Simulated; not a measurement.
# Si4Nb4Ir4, PBE: a self-consistent calculation at fixed positions

Program: an electronic-structure code (development build), plane waves with its own PAW datasets. The cell is strained, with displaced atoms. It was generated, and needn't be a real material.

## Input

Lengths are in Å, energies in eV and positions fractional. Keys for the starting density, mixing and convergence are left out.

```yaml
crystal:
  lattice:
    - [6.570808, -0.026053, -0.030104]
    - [-0.015417, 3.829422, -0.030279]
    - [-0.034161, -0.058063, 7.377692]
  atoms:
    - { symbol: Si, position: [0.740719, 0.260359, 0.372849] }
    - { symbol: Si, position: [0.771639, 0.760617, 0.872517] }
    - { symbol: Si, position: [0.219781, 0.253355, 0.125682] }
    - { symbol: Si, position: [0.272123, 0.741024, 0.636127] }
    - { symbol: Nb, position: [0.975888, 0.237888, 0.674548] }
    - { symbol: Nb, position: [0.519163, 0.752634, 0.172674] }
    - { symbol: Nb, position: [0.481864, 0.234781, 0.826959] }
    - { symbol: Nb, position: [0.016822, 0.731494, 0.324582] }
    - { symbol: Ir, position: [0.352415, 0.258483, 0.436507] }
    - { symbol: Ir, position: [0.157238, 0.740721, 0.933424] }
    - { symbol: Ir, position: [0.852826, 0.242865, 0.065292] }
    - { symbol: Ir, position: [0.641505, 0.750565, 0.566911] }
kpoints:
  mp_grid: { grid: [3, 5, 3], shift: [0.5, 0.0, 0.5] }
magnetization:
  spin_polarized: false
scf:
  occupations: { method: fermi_dirac }
  lower_state_search: "off"
hamiltonian:
  pseudopotentials: { kind: paw }
  xc: pbe
basis:
  ecutwfc: 420
```

## Result

- Free energy: -68503.4914 eV per cell, -5708.6243 eV per atom (its zero depends on the PAW datasets)
- Energy extrapolated to zero smearing: -68503.4204 eV per cell
- Valence electrons: 136
- k-points at the start of the run: 23
- Spin: not polarised

Electrons near each atom are the smooth valence density's integral over a sphere (radii in Å: Si 1.40, Nb 1.40, Ir 1.40). The spheres may overlap, only waves up to 11 Å⁻¹ are summed, and the values aren't ionic charges.

| Atom | Electrons |
|---|---|
| Si 1 | 4.02 |
| Si 2 | 4.05 |
| Si 3 | 4.09 |
| Si 4 | 4.10 |
| Nb 5 | 11.26 |
| Nb 6 | 11.22 |
| Nb 7 | 11.29 |
| Nb 8 | 11.28 |
| Ir 9 | 16.18 |
| Ir 10 | 16.30 |
| Ir 11 | 16.29 |
| Ir 12 | 16.24 |

Long-wave Fourier components of the smooth valence density, as the integral over the cell of the density times exp(-iG·r), in electrons:

| h k l | d, Å | Re | Im |
|---|---|---|---|
| 0 0 1 | 7.377 | 0.36 | 0.56 |
| 1 0 0 | 6.570 | -0.82 | -0.28 |
| 1 0 -1 | 4.929 | 12.4 | 0.58 |
| 1 0 1 | 4.884 | 13.0 | -1.24 |
| 0 1 0 | 3.829 | -0.30 | 0.00 |
| 0 0 2 | 3.688 | 12.8 | -0.27 |
| 0 1 -1 | 3.421 | -3.90 | -1.61 |
| 0 1 1 | 3.377 | 6.09 | 1.92 |
| 1 -1 0 | 3.320 | -1.66 | 2.78 |
| 1 1 0 | 3.297 | -0.05 | 0.54 |
| 2 0 0 | 3.285 | 10.9 | 0.93 |
| 1 0 -2 | 3.229 | -23.8 | -0.82 |
| 1 0 2 | 3.204 | 21.8 | -0.56 |
| 1 -1 1 | 3.038 | -25.7 | 0.45 |

This state isn't known to be the ground state.
